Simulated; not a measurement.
# Rb3S6Si2, PBE: a self-consistent calculation at fixed positions

Program: an electronic-structure code (development build), plane waves with its own PAW datasets. The cell is a crystal's, with a point defect. It was generated, and needn't be a real material.

## Input

Lengths are in Å, energies in eV and positions fractional. Keys for the starting density, mixing and convergence are left out.

```yaml
crystal:
  lattice:
    - [-0.020155, 7.00563, -0.120692]
    - [6.663488, -3.522238, 0.094867]
    - [-1.185693, 3.643141, -7.924324]
  atoms:
    - { symbol: Rb, position: [0.587358, 0.802775, 0.634837] }
    - { symbol: Rb, position: [0.806448, 0.425084, 0.80984] }
    - { symbol: Rb, position: [0.198699, 0.57794, 0.187084] }
    - { symbol: S, position: [0.112069, 0.836008, 0.609295] }
    - { symbol: S, position: [0.888403, 0.166853, 0.391995] }
    - { symbol: S, position: [0.288872, 0.350616, 0.778134] }
    - { symbol: S, position: [0.712888, 0.646659, 0.219304] }
    - { symbol: S, position: [0.234655, 0.001915, 0.999404] }
    - { symbol: S, position: [0.763583, 0.998765, 0.999297] }
    - { symbol: Si, position: [0.115525, 0.051087, 0.818086] }
    - { symbol: Si, position: [0.888726, 0.948881, 0.177967] }
kpoints:
  mp_grid: { grid: [3, 3, 3], shift: [0.0, 0.5, 0.0] }
magnetization:
  spin_polarized: false
scf:
  occupations: { method: fermi_dirac }
  lower_state_search: "off"
hamiltonian:
  pseudopotentials: { kind: paw }
  xc: pbe
basis:
  ecutwfc: 420
```

## Result

- Free energy: -16496.2670 eV per cell, -1499.6606 eV per atom (its zero depends on the PAW datasets)
- Energy extrapolated to zero smearing: -16496.1455 eV per cell
- Valence electrons: 71
- k-points at the start of the run: 14
- Spin: not polarised

Electrons near each atom are the smooth valence density's integral over a sphere (radii in Å: Rb 1.40, S 1.32, Si 1.40). The spheres may overlap, only waves up to 11 Å⁻¹ are summed, and the values aren't ionic charges.

| Atom | Electrons |
|---|---|
| Rb 1 | 7.46 |
| Rb 2 | 7.45 |
| Rb 3 | 7.44 |
| S 4 | 5.42 |
| S 5 | 5.37 |
| S 6 | 5.39 |
| S 7 | 5.37 |
| S 8 | 5.42 |
| S 9 | 5.39 |
| Si 10 | 4.11 |
| Si 11 | 4.04 |

Long-wave Fourier components of the smooth valence density, as its integral over the cell times exp(-iG·r), in electrons:

| h k l | d, Å | Re | Im |
|---|---|---|---|
| 0 0 1 | 7.854 | 7.70 | 5.91 |
| 0 1 0 | 6.575 | 4.27 | 6.87 |
| 1 -1 1 | 5.965 | 9.35 | -3.31 |
| 1 0 0 | 5.833 | 8.90 | 3.49 |
| 1 0 1 | 5.671 | 3.87 | -6.61 |
| 1 -1 0 | 5.562 | 4.71 | 6.48 |
| 0 1 -1 | 5.470 | -4.11 | -5.72 |
| 0 1 1 | 4.700 | 4.64 | -2.07 |
| 1 -1 2 | 4.214 | 0.43 | -1.76 |
| 1 0 -1 | 4.079 | 0.66 | 1.44 |
| 0 0 2 | 3.927 | -8.70 | -5.65 |
| 1 0 2 | 3.916 | -5.03 | 4.33 |
| 1 -1 -1 | 3.808 | -5.29 | -4.30 |
| 1 -2 1 | 3.743 | 1.59 | 3.66 |

This state isn't known to be the ground state.
